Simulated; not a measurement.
# GeCs2F6, ωPBEh: a self-consistent calculation at fixed positions

Program: an electronic-structure code (development build), plane waves with its own PAW datasets. The cell is strained, with displaced atoms. It was generated, and needn't be a real material.

## Input

Lengths are in Å, energies in eV and positions fractional. Keys for the starting density, mixing and convergence are left out.

```yaml
crystal:
  lattice:
    - [0.116694, 4.424103, 4.500604]
    - [4.565577, 0.049013, 4.568285]
    - [4.511669, 4.437876, 0.10292]
  atoms:
    - { symbol: Ge, position: [0.990722, 0.996596, 0.99323] }
    - { symbol: Cs, position: [0.24669, 0.235218, 0.246238] }
    - { symbol: Cs, position: [0.714702, 0.772595, 0.742744] }
    - { symbol: F, position: [0.781892, 0.220956, 0.190156] }
    - { symbol: F, position: [0.212207, 0.770826, 0.20073] }
    - { symbol: F, position: [0.191371, 0.825486, 0.790778] }
    - { symbol: F, position: [0.829054, 0.196471, 0.785394] }
    - { symbol: F, position: [0.227551, 0.181037, 0.816856] }
    - { symbol: F, position: [0.798004, 0.788785, 0.215255] }
kpoints:
  mp_grid: { grid: [2, 2, 2], shift: [0, 0, 0] }
magnetization:
  spin_polarized: false
scf:
  occupations: { method: fermi_dirac }
hamiltonian:
  pseudopotentials: { kind: paw }
  xc: wpbeh
basis:
  ecutwfc: 420
```

## Result

The hybrid ran on the mesh above. Its free energy and density were then corrected to a 4×4×4 mesh, by adding the change that a PBE run showed between the two meshes.

- Free energy: -20497.7406 eV per cell, -2277.5267 eV per atom (its zero depends on the PAW datasets)
- Valence electrons: 74
- k-points at the start of the run: 8
- Spin: not polarised

Electrons near each atom are the smooth valence density's integral over a sphere (radii in Å: Ge 1.40, Cs 1.40, F 0.96). The spheres may overlap, only waves up to 11 Å⁻¹ are summed, and the values aren't ionic charges.

| Atom | Electrons |
|---|---|
| Ge 1 | 15.77 |
| Cs 2 | 6.68 |
| Cs 3 | 6.69 |
| F 4 | 6.74 |
| F 5 | 6.75 |
| F 6 | 6.87 |
| F 7 | 6.89 |
| F 8 | 6.75 |
| F 9 | 6.78 |

Long-wave Fourier components of the smooth valence density, as its integral over the cell times exp(-iG·r), in electrons:

| h k l | d, Å | Re | Im |
|---|---|---|---|
| 1 1 1 | 5.248 | 24.4 | 1.05 |
| 0 1 0 | 5.171 | 24.5 | 0.32 |
| 0 0 1 | 5.091 | 23.0 | 0.41 |
| 1 0 0 | 5.070 | 21.5 | -0.08 |
| 1 1 0 | 4.481 | 15.1 | -1.42 |
| 0 1 1 | 4.478 | 15.9 | 3.26 |
| 1 0 1 | 4.406 | 15.6 | -0.08 |
| 1 2 1 | 3.229 | 9.32 | 4.70 |
| 1 1 2 | 3.163 | 9.45 | -0.48 |
| 2 1 1 | 3.153 | 8.98 | 6.89 |
| 0 1 -1 | 3.130 | 8.44 | -5.23 |
| 1 -1 0 | 3.119 | 8.84 | -0.66 |
| 1 0 -1 | 3.109 | 8.04 | -1.67 |
| 1 2 2 | 2.737 | 7.51 | 2.97 |

This state isn't known to be the ground state.
